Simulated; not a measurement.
# W2BiCuO8, a composed functional: a self-consistent calculation at fixed positions

Program: an electronic-structure code (development build), plane waves with its own PAW datasets. The cell matches entry 2002544 of the Crystallography Open Database, at 0.985 times its volume per atom.

## Input

Lengths are in Å, energies in eV and positions fractional. Keys for the starting density, mixing and convergence are left out.

```yaml
crystal:
  lattice:
    - [6.04436829, 0.0, 0.0]
    - [-2.09813418, 5.678074, 0.0]
    - [-0.16168735, -2.08781477, 4.52007095]
  atoms:
    - { symbol: W, position: [0.0449, 0.6198, 0.3987] }
    - { symbol: W, position: [0.3816, 0.5812, 0.8943] }
    - { symbol: Bi, position: [0.7119, 0.0995, 0.6489] }
    - { symbol: Cu, position: [0.2125, 0.1007, 0.1463] }
    - { symbol: O, position: [0.167, 0.794, 0.186] }
    - { symbol: O, position: [0.943, 0.847, 0.621] }
    - { symbol: O, position: [0.796, 0.367, 0.119] }
    - { symbol: O, position: [0.204, 0.392, 0.102] }
    - { symbol: O, position: [0.497, 0.365, 0.647] }
    - { symbol: O, position: [0.66, 0.815, 0.096] }
    - { symbol: O, position: [0.047, 0.411, 0.617] }
    - { symbol: O, position: [0.371, 0.792, 0.685] }
kpoints:
  mp_grid: { grid: [3, 4, 4], shift: [0.5, 0.0, 0.5] }
magnetization:
  spin_polarized: false
scf:
  occupations: { method: methfessel_paxton, width: 0.0117 }
  lower_state_search: "off"
hamiltonian:
  pseudopotentials: { kind: paw }
  xc:
    exchange: { pbe: { weight: 1.0, kappa: 0.643, mu: 0.1623 } }
    correlation: pbesol
basis:
  ecutwfc: 420
```

## Result

- Free energy: -44046.4411 eV per cell, -3670.5368 eV per atom (its zero depends on the PAW datasets)
- Energy extrapolated to zero smearing: -44046.4411 eV per cell
- Valence electrons: 110
- k-points at the start of the run: 24
- Spin: not polarised

Electrons near each atom are the smooth valence density's integral over a sphere (radii in Å: W 1.40, Bi 1.40, Cu 1.40, O 0.95). The spheres may overlap, only waves up to 11 Å⁻¹ are summed, and the values aren't ionic charges.

| Atom | Electrons |
|---|---|
| W 1 | 14.18 |
| W 2 | 13.77 |
| Bi 3 | 12.60 |
| Cu 4 | 18.77 |
| O 5 | 5.87 |
| O 6 | 5.81 |
| O 7 | 5.79 |
| O 8 | 5.81 |
| O 9 | 5.74 |
| O 10 | 5.77 |
| O 11 | 5.78 |
| O 12 | 5.79 |

Long-wave Fourier components of the smooth valence density, as the integral over the cell of the density times exp(-iG·r), in electrons:

| h k l | d, Å | Re | Im |
|---|---|---|---|
| 1 0 0 | 5.566 | 7.84 | -19.8 |
| 0 1 0 | 5.155 | -2.03 | 1.23 |
| 1 -1 0 | 4.833 | -5.25 | 4.25 |
| 0 0 1 | 4.520 | 5.08 | -2.78 |
| 0 1 -1 | 4.446 | 2.74 | 0.71 |
| 1 0 -1 | 3.889 | 5.49 | 2.42 |
| 1 -1 1 | 3.756 | -1.69 | -1.71 |
| 1 1 -1 | 3.247 | 16.4 | -36.5 |
| 1 0 1 | 3.222 | -22.9 | -28.7 |
| 1 1 0 | 3.211 | 1.40 | 4.12 |
| 2 -1 0 | 2.981 | -14.0 | -23.7 |
| 1 -1 -1 | 2.979 | 32.6 | 9.22 |
| 1 -2 1 | 2.878 | 17.3 | -27.7 |
| 0 1 1 | 2.856 | -0.51 | -8.90 |

This state isn't known to be the ground state.
